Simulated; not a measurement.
# Ni12O4, a composed functional: a self-consistent calculation at fixed positions

Program: an electronic-structure code (development build), plane waves with its own PAW datasets. The cell is a known structure type with other elements put in, at an estimated volume. It was generated, and needn't be a real material.

## Input

Lengths are in Å, energies in eV and positions fractional. Keys for the starting density, mixing and convergence are left out.

```yaml
crystal:
  lattice:
    - [4.582811, 0.0, 0.0]
    - [0.0, 5.882017, 0.0]
    - [0.0, 0.0, 4.06471]
  atoms:
    - { symbol: Ni, position: [0.5263, 0.75, 0.1378] }
    - { symbol: Ni, position: [0.9737, 0.25, 0.6378] }
    - { symbol: Ni, position: [0.0263, 0.75, 0.3622] }
    - { symbol: Ni, position: [0.4737, 0.25, 0.8622] }
    - { symbol: Ni, position: [0.3182, 0.4397, 0.3372] }
    - { symbol: Ni, position: [0.1818, 0.5603, 0.8372] }
    - { symbol: Ni, position: [0.8182, 0.0603, 0.1628] }
    - { symbol: Ni, position: [0.6818, 0.9397, 0.6628] }
    - { symbol: Ni, position: [0.6818, 0.5603, 0.6628] }
    - { symbol: Ni, position: [0.8182, 0.4397, 0.1628] }
    - { symbol: Ni, position: [0.1818, 0.9397, 0.8372] }
    - { symbol: Ni, position: [0.3182, 0.0603, 0.3372] }
    - { symbol: O, position: [0.379, 0.75, 0.548] }
    - { symbol: O, position: [0.121, 0.25, 0.048] }
    - { symbol: O, position: [0.879, 0.75, 0.952] }
    - { symbol: O, position: [0.621, 0.25, 0.452] }
kpoints:
  mp_grid: { grid: [4, 3, 5], shift: [0.5, 0.0, 0.5] }
magnetization:
  spin_polarized: false
scf:
  occupations: { method: fermi_dirac }
  lower_state_search: "off"
hamiltonian:
  pseudopotentials: { kind: paw }
  xc: { exchange: r2scan, correlation: pbesol }
basis:
  ecutwfc: 500
```

## Result

- Free energy: -72449.0266 eV per cell, -4528.0642 eV per atom (its zero depends on the PAW datasets)
- Energy extrapolated to zero smearing: -72448.7613 eV per cell
- Valence electrons: 240
- k-points at the start of the run: 12
- Spin: not polarised

Electrons near each atom are the smooth valence density's integral over a sphere (radii in Å: Ni 1.38, O 0.95). The spheres may overlap, only waves up to 11 Å⁻¹ are summed, and the values aren't ionic charges.

| Atom | Electrons |
|---|---|
| Ni 1 | 19.65 |
| Ni 2 | 19.65 |
| Ni 3 | 19.65 |
| Ni 4 | 19.65 |
| Ni 5 | 19.54 |
| Ni 6 | 19.54 |
| Ni 7 | 19.54 |
| Ni 8 | 19.54 |
| Ni 9 | 19.54 |
| Ni 10 | 19.54 |
| Ni 11 | 19.54 |
| Ni 12 | 19.54 |
| O 13 | 6.12 |
| O 14 | 6.12 |
| O 15 | 6.12 |
| O 16 | 6.12 |

Long-wave Fourier components of the smooth valence density, as its integral over the cell times exp(-iG·r), in electrons:

| h k l | d, Å | Re | Im |
|---|---|---|---|
| 0 1 1 | 3.344 | 2.14 | 0.00 |
| 0 1 -1 | 3.344 | -2.14 | 0.00 |
| 1 0 1 | 3.041 | 0.36 | 0.00 |
| 1 0 -1 | 3.041 | 0.36 | 0.00 |
| 0 2 0 | 2.941 | 7.96 | 0.00 |
| 1 1 1 | 2.701 | 2.32 | 0.00 |
| 1 1 -1 | 2.701 | 2.32 | 0.00 |
| 1 -1 1 | 2.701 | -2.32 | 0.00 |
| 1 -1 -1 | 2.701 | -2.32 | 0.00 |
| 2 0 0 | 2.291 | -16.3 | 0.00 |
| 2 1 0 | 2.135 | 26.3 | 0.00 |
| 2 -1 0 | 2.135 | -26.3 | 0.00 |
| 1 2 1 | 2.114 | 33.0 | 0.00 |
| 1 2 -1 | 2.114 | 33.0 | 0.00 |

This state isn't known to be the ground state.
